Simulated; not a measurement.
# Mo2Bi3, a composed functional: a self-consistent calculation at fixed positions

Program: an electronic-structure code (development build), plane waves with its own PAW datasets. The cell is a crystal's, with a point defect. It was generated, and needn't be a real material.

## Input

Lengths are in Å, energies in eV and positions fractional. Keys for the starting density, mixing and convergence are left out.

```yaml
crystal:
  lattice:
    - [-3.326828, 3.276024, 2.939319]
    - [3.267755, -3.126598, 2.695582]
    - [3.192767, 2.992537, -2.764639]
  atoms:
    - { symbol: Mo, position: [0.173291, 0.242698, 0.987653] }
    - { symbol: Mo, position: [0.755876, 0.720286, 0.983668] }
    - { symbol: Bi, position: [0.620002, 0.057463, 0.838981] }
    - { symbol: Bi, position: [0.19433, 0.352879, 0.525952] }
    - { symbol: Bi, position: [0.800734, 0.638436, 0.48621] }
kpoints:
  mp_grid: { grid: [4, 4, 4], shift: [0.5, 0.5, 0.5] }
magnetization:
  spin_polarized: false
scf:
  occupations: { method: fermi_dirac }
  lower_state_search: "off"
hamiltonian:
  pseudopotentials: { kind: paw }
  xc: { exchange: rpw86, correlation: pbe }
basis:
  ecutwfc: 420
```

## Result

- Free energy: -47432.0749 eV per cell, -9486.4150 eV per atom (its zero depends on the PAW datasets)
- Energy extrapolated to zero smearing: -47432.0012 eV per cell
- Valence electrons: 73
- k-points at the start of the run: 32
- Spin: not polarised

Electrons near each atom are the smooth valence density's integral over a sphere (radii in Å: Mo 1.40, Bi 1.40). The spheres may overlap, only waves up to 11 Å⁻¹ are summed, and the values aren't ionic charges.

| Atom | Electrons |
|---|---|
| Mo 1 | 12.97 |
| Mo 2 | 13.14 |
| Bi 3 | 13.27 |
| Bi 4 | 13.25 |
| Bi 5 | 13.16 |

Long-wave Fourier components of the smooth valence density, as its integral over the cell times exp(-iG·r), in electrons:

| h k l | d, Å | Re | Im |
|---|---|---|---|
| 1 -1 0 | 4.589 | 21.7 | 6.28 |
| 0 0 1 | 4.403 | 5.22 | 11.9 |
| 1 0 0 | 4.301 | 4.41 | 8.56 |
| 1 0 -1 | 4.284 | -1.81 | 10.6 |
| 0 1 0 | 4.202 | -4.63 | -4.19 |
| 0 1 -1 | 4.077 | 11.6 | -9.34 |
| 1 -1 -1 | 3.228 | 7.17 | 8.51 |
| 1 -1 1 | 3.129 | -2.03 | -1.13 |
| 1 1 -1 | 2.814 | 4.46 | 3.78 |
| 2 -1 -1 | 2.637 | -9.86 | -4.34 |
| 2 -1 0 | 2.613 | 22.6 | -3.53 |
| 1 -2 0 | 2.546 | -24.3 | 0.74 |
| 0 1 1 | 2.530 | 13.4 | 3.61 |
| 1 0 1 | 2.526 | -6.01 | -0.59 |

This state isn't known to be the ground state.
